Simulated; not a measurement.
# PbTiO3H, r2SCANh: a self-consistent calculation at fixed positions

Program: an electronic-structure code (development build), plane waves with its own PAW datasets. The cell is a crystal's, with a point defect. It was generated, and needn't be a real material.

## Input

Lengths are in Å, energies in eV and positions fractional. Keys for the starting density, mixing and convergence are left out.

```yaml
crystal:
  lattice:
    - [4.132628, -0.008882, -0.057601]
    - [-0.008882, 4.091778, -0.037095]
    - [-0.061682, -0.039723, 4.44542]
  atoms:
    - { symbol: Pb, position: [0.973102, 0.982649, 0.998518] }
    - { symbol: Ti, position: [0.497529, 0.494245, 0.489571], spin: 1.0 }
    - { symbol: O, position: [0.523028, 0.536221, 0.156384] }
    - { symbol: O, position: [0.488878, 0.965154, 0.639397] }
    - { symbol: O, position: [0.014932, 0.474185, 0.625599] }
    - { symbol: H, position: [0.84966, 0.987076, 0.516728] }
kpoints:
  mp_grid: { grid: [3, 3, 2], shift: [0, 0, 0] }
magnetization:
  spin_polarized: true
scf:
  occupations: { method: fermi_dirac }
hamiltonian:
  pseudopotentials: { kind: paw }
  xc: r2scanh
total_charge: 1
basis:
  ecutwfc: 500
```

## Result

The hybrid ran on the mesh above. Its free energy and density were then corrected to a 4×5×4 mesh, by adding the change that an r2SCAN run showed between the two meshes.

- Free energy: -16154.3635 eV per cell, -2692.3939 eV per atom (its zero depends on the PAW datasets)
- Valence electrons: 44
- k-points at the start of the run: 10
- Spin: collinear, with every site's spin moment under 0.01 μB

Electrons near each atom are the smooth valence density's integral over a sphere (radii in Å: Pb 1.40, Ti 1.40, O 0.95, H 0.66). The spheres may overlap, only waves up to 11 Å⁻¹ are summed, and the values aren't ionic charges.

| Atom | Electrons |
|---|---|
| Pb 1 | 11.64 |
| Ti 2 | 12.41 |
| O 3 | 5.95 |
| O 4 | 5.55 |
| O 5 | 5.55 |
| H 6 | 0.43 |

Long-wave Fourier components of the smooth valence density, as its integral over the cell times exp(-iG·r), in electrons:

| h k l | d, Å | Re | Im |
|---|---|---|---|
| 0 0 1 | 4.444 | -3.91 | 2.99 |
| 1 0 0 | 4.131 | -3.98 | 1.90 |
| 0 1 0 | 4.091 | -3.77 | 2.24 |
| 1 0 -1 | 3.069 | 10.6 | -2.23 |
| 0 1 -1 | 3.037 | 11.4 | -2.96 |
| 1 0 1 | 2.985 | 12.4 | 5.77 |
| 0 1 1 | 2.983 | 12.5 | 5.83 |
| 1 -1 0 | 2.914 | 10.3 | 2.86 |
| 1 1 0 | 2.900 | 9.61 | -0.43 |
| 1 1 -1 | 2.466 | 6.79 | 10.1 |
| 1 -1 -1 | 2.444 | 7.70 | 8.35 |
| 1 -1 1 | 2.429 | 5.76 | -9.68 |
| 1 1 1 | 2.393 | 6.05 | -7.62 |
| 0 0 2 | 2.222 | 8.74 | -9.28 |

This state isn't known to be the ground state. A hybrid can settle in a wrong state on a partly filled d or f shell, so these values are doubtful.
